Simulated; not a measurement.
# S2IrNiTiSb, PBEsol: a self-consistent calculation at fixed positions

Program: an electronic-structure code (development build), plane waves with its own PAW datasets. The cell is a stack of two films. It was generated, and needn't be a real material.

## Input

Lengths are in Å, energies in eV and positions fractional. Keys for the starting density, mixing and convergence are left out.

```yaml
crystal:
  lattice:
    - [4.447045, -0.00138, 0.000461]
    - [-0.001179, 3.798897, 0.000606]
    - [0.000721, 0.001109, 6.958431]
  atoms:
    - { symbol: S, position: [0.374483, 0.177849, 0.053832] }
    - { symbol: S, position: [0.90319, 0.647082, 0.227442] }
    - { symbol: Ir, position: [0.676297, 0.164635, 0.329395] }
    - { symbol: Ni, position: [0.473718, 0.315048, 0.586526] }
    - { symbol: Ti, position: [0.97604, 0.305141, 0.816068] }
    - { symbol: Sb, position: [0.406873, 0.773962, 0.801233] }
kpoints:
  mp_grid: { grid: [4, 5, 3], shift: [0.0, 0.5, 0.5] }
magnetization:
  spin_polarized: false
scf:
  occupations: { method: fermi_dirac }
  lower_state_search: "off"
hamiltonian:
  pseudopotentials: { kind: paw }
  xc: pbesol
basis:
  ecutwfc: 420
```

## Result

- Free energy: -28253.1523 eV per cell, -4708.8587 eV per atom (its zero depends on the PAW datasets)
- Energy extrapolated to zero smearing: -28253.0605 eV per cell
- Valence electrons: 74
- k-points at the start of the run: 31
- Spin: not polarised

Electrons near each atom are the smooth valence density's integral over a sphere (radii in Å: S 1.32, Ir 1.40, Ni 1.38, Ti 1.40, Sb 1.40). The spheres may overlap, only waves up to 11 Å⁻¹ are summed, and the values aren't ionic charges.

| Atom | Electrons |
|---|---|
| S 1 | 5.52 |
| S 2 | 5.45 |
| Ir 3 | 16.31 |
| Ni 4 | 18.30 |
| Ti 5 | 10.78 |
| Sb 6 | 13.48 |

Long-wave Fourier components of the smooth valence density, as its integral over the cell times exp(-iG·r), in electrons:

| h k l | d, Å | Re | Im |
|---|---|---|---|
| 0 0 1 | 6.958 | -7.80 | 11.0 |
| 1 0 0 | 4.447 | -21.2 | 3.57 |
| 0 1 0 | 3.799 | -1.77 | -22.0 |
| 1 0 1 | 3.748 | 29.8 | -12.0 |
| 1 0 -1 | 3.747 | -2.27 | -0.77 |
| 0 0 2 | 3.479 | -13.4 | 5.60 |
| 0 1 1 | 3.335 | 0.33 | 5.99 |
| 0 1 -1 | 3.334 | 4.76 | 21.0 |
| 1 -1 0 | 2.889 | -10.6 | -2.79 |
| 1 1 0 | 2.888 | 6.05 | 7.88 |
| 1 0 2 | 2.740 | -12.8 | 4.62 |
| 1 0 -2 | 2.740 | 1.52 | -14.0 |
| 1 -1 -1 | 2.668 | 3.35 | 7.71 |
| 1 -1 1 | 2.668 | -11.5 | 14.2 |

This state isn't known to be the ground state.
